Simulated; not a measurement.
# LiPdF6, r2SCAN0: a self-consistent calculation at fixed positions

Program: an electronic-structure code (development build), plane waves with its own PAW datasets. The cell is a known structure type with other elements put in, at an estimated volume. It was generated, and needn't be a real material.

## Input

Lengths are in Å, energies in eV and positions fractional. Keys for the starting density, mixing and convergence are left out.

```yaml
crystal:
  lattice:
    - [3.388545, 1.956379, 2.20448]
    - [-3.388545, 1.956379, 2.20448]
    - [0.0, -3.912757, 2.20448]
  atoms:
    - { symbol: Li, position: [0.5, 0.5001, 0.5] }
    - { symbol: Pd, position: [0.0, 0.0, 0.0] }
    - { symbol: F, position: [0.2787, 0.2787, 0.9493] }
    - { symbol: F, position: [0.9493, 0.2787, 0.2787] }
    - { symbol: F, position: [0.2787, 0.9493, 0.2787] }
    - { symbol: F, position: [0.0507, 0.7213, 0.7213] }
    - { symbol: F, position: [0.7213, 0.7213, 0.0507] }
    - { symbol: F, position: [0.7213, 0.0507, 0.7213] }
kpoints:
  mp_grid: { grid: [3, 3, 3], shift: [0, 0, 0] }
magnetization:
  spin_polarized: false
scf:
  occupations: { method: gaussian, width: 0.0493 }
hamiltonian:
  pseudopotentials: { kind: paw }
  xc: r2scan0
basis:
  ecutwfc: 500
```

## Result

The hybrid ran on the mesh above. Its free energy and density were then corrected to a 4×4×4 mesh, by adding the change that an r2SCAN run showed between the two meshes.

- Free energy: -12036.3635 eV per cell, -1504.5454 eV per atom (its zero depends on the PAW datasets)
- Valence electrons: 63
- k-points at the start of the run: 10
- Spin: not polarised

Electrons near each atom are the smooth valence density's integral over a sphere (radii in Å: Li 1.40, Pd 1.40, F 0.96). The spheres may overlap, only waves up to 11 Å⁻¹ are summed, and the values aren't ionic charges.

| Atom | Electrons |
|---|---|
| Li 1 | 2.21 |
| Pd 2 | 21.29 |
| F 3 | 6.89 |
| F 4 | 6.89 |
| F 5 | 6.88 |
| F 6 | 6.89 |
| F 7 | 6.89 |
| F 8 | 6.88 |

Long-wave Fourier components of the smooth valence density, as its integral over the cell times exp(-iG·r), in electrons:

| h k l | d, Å | Re | Im |
|---|---|---|---|
| 0 0 1 | 4.390 | 19.3 | 0.00 |
| 1 0 0 | 4.390 | 19.3 | 0.00 |
| 0 1 0 | 4.390 | 19.2 | 0.00 |
| 1 0 -1 | 3.389 | 14.5 | 0.00 |
| 0 1 -1 | 3.389 | 14.5 | 0.00 |
| 1 -1 0 | 3.389 | 14.5 | 0.00 |
| 1 1 0 | 2.881 | 5.49 | 0.00 |
| 0 1 1 | 2.881 | 5.49 | 0.00 |
| 1 0 1 | 2.881 | 5.51 | 0.00 |
| 1 1 -1 | 2.682 | 20.0 | 0.00 |
| 1 -1 -1 | 2.682 | 20.0 | 0.00 |
| 1 -1 1 | 2.682 | 20.0 | 0.00 |
| 1 1 1 | 2.204 | -19.7 | 0.00 |
| 0 0 2 | 2.195 | 0.37 | 0.00 |

This state isn't known to be the ground state.
